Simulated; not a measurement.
# GeMgCu, PBE: a self-consistent calculation at fixed positions

Program: an electronic-structure code (development build), plane waves with its own PAW datasets. The cell is a known structure type with other elements put in, then strained and with its atoms displaced. It was generated, and needn't be a real material.

## Input

Lengths are in Å, energies in eV and positions fractional. Keys for the starting density, mixing and convergence are left out.

```yaml
crystal:
  lattice:
    - [-0.010039, 3.026598, 2.962201]
    - [3.02695, 0.047066, 2.905096]
    - [3.04107, 2.983612, 0.032946]
  atoms:
    - { symbol: Ge, position: [0.015268, 0.948188, 0.016812] }
    - { symbol: Mg, position: [0.421397, 0.452291, 0.502876] }
    - { symbol: Cu, position: [0.278815, 0.230597, 0.199435] }
kpoints:
  mp_grid: { grid: [5, 5, 5], shift: [0.5, 0.5, 0.0] }
magnetization:
  spin_polarized: false
scf:
  occupations: { method: fermi_dirac }
  lower_state_search: "off"
hamiltonian:
  pseudopotentials: { kind: paw }
  xc: pbe
basis:
  ecutwfc: 420
```

## Result

- Free energy: -12843.8989 eV per cell, -4281.2996 eV per atom (its zero depends on the PAW datasets)
- Energy extrapolated to zero smearing: -12843.8787 eV per cell
- Valence electrons: 43
- k-points at the start of the run: 63
- Spin: not polarised

Electrons near each atom are the smooth valence density's integral over a sphere (radii in Å: Ge 1.40, Mg 1.40, Cu 1.40). The spheres may overlap, only waves up to 11 Å⁻¹ are summed, and the values aren't ionic charges.

| Atom | Electrons |
|---|---|
| Ge 1 | 13.00 |
| Mg 2 | 9.18 |
| Cu 3 | 18.78 |

Long-wave Fourier components of the smooth valence density, as its integral over the cell times exp(-iG·r), in electrons:

| h k l | d, Å | Re | Im |
|---|---|---|---|
| 1 0 0 | 3.482 | 0.98 | -19.8 |
| 1 1 1 | 3.466 | 1.08 | 10.9 |
| 0 0 1 | 3.413 | 7.66 | -15.5 |
| 0 1 0 | 3.392 | 4.50 | -14.1 |
| 0 1 1 | 3.039 | 3.08 | -2.13 |
| 1 0 1 | 2.981 | 1.29 | -0.66 |
| 1 1 0 | 2.916 | -0.22 | 8.02 |
| 1 1 2 | 2.130 | 21.9 | 10.7 |
| 1 -1 0 | 2.126 | 24.1 | -5.49 |
| 2 1 1 | 2.117 | 21.1 | 6.80 |
| 1 0 -1 | 2.113 | 23.2 | -2.66 |
| 1 2 1 | 2.096 | 20.4 | 12.8 |
| 0 1 -1 | 2.053 | 23.6 | 2.67 |
| 1 -1 -1 | 1.831 | 7.21 | 5.23 |

This state isn't known to be the ground state.
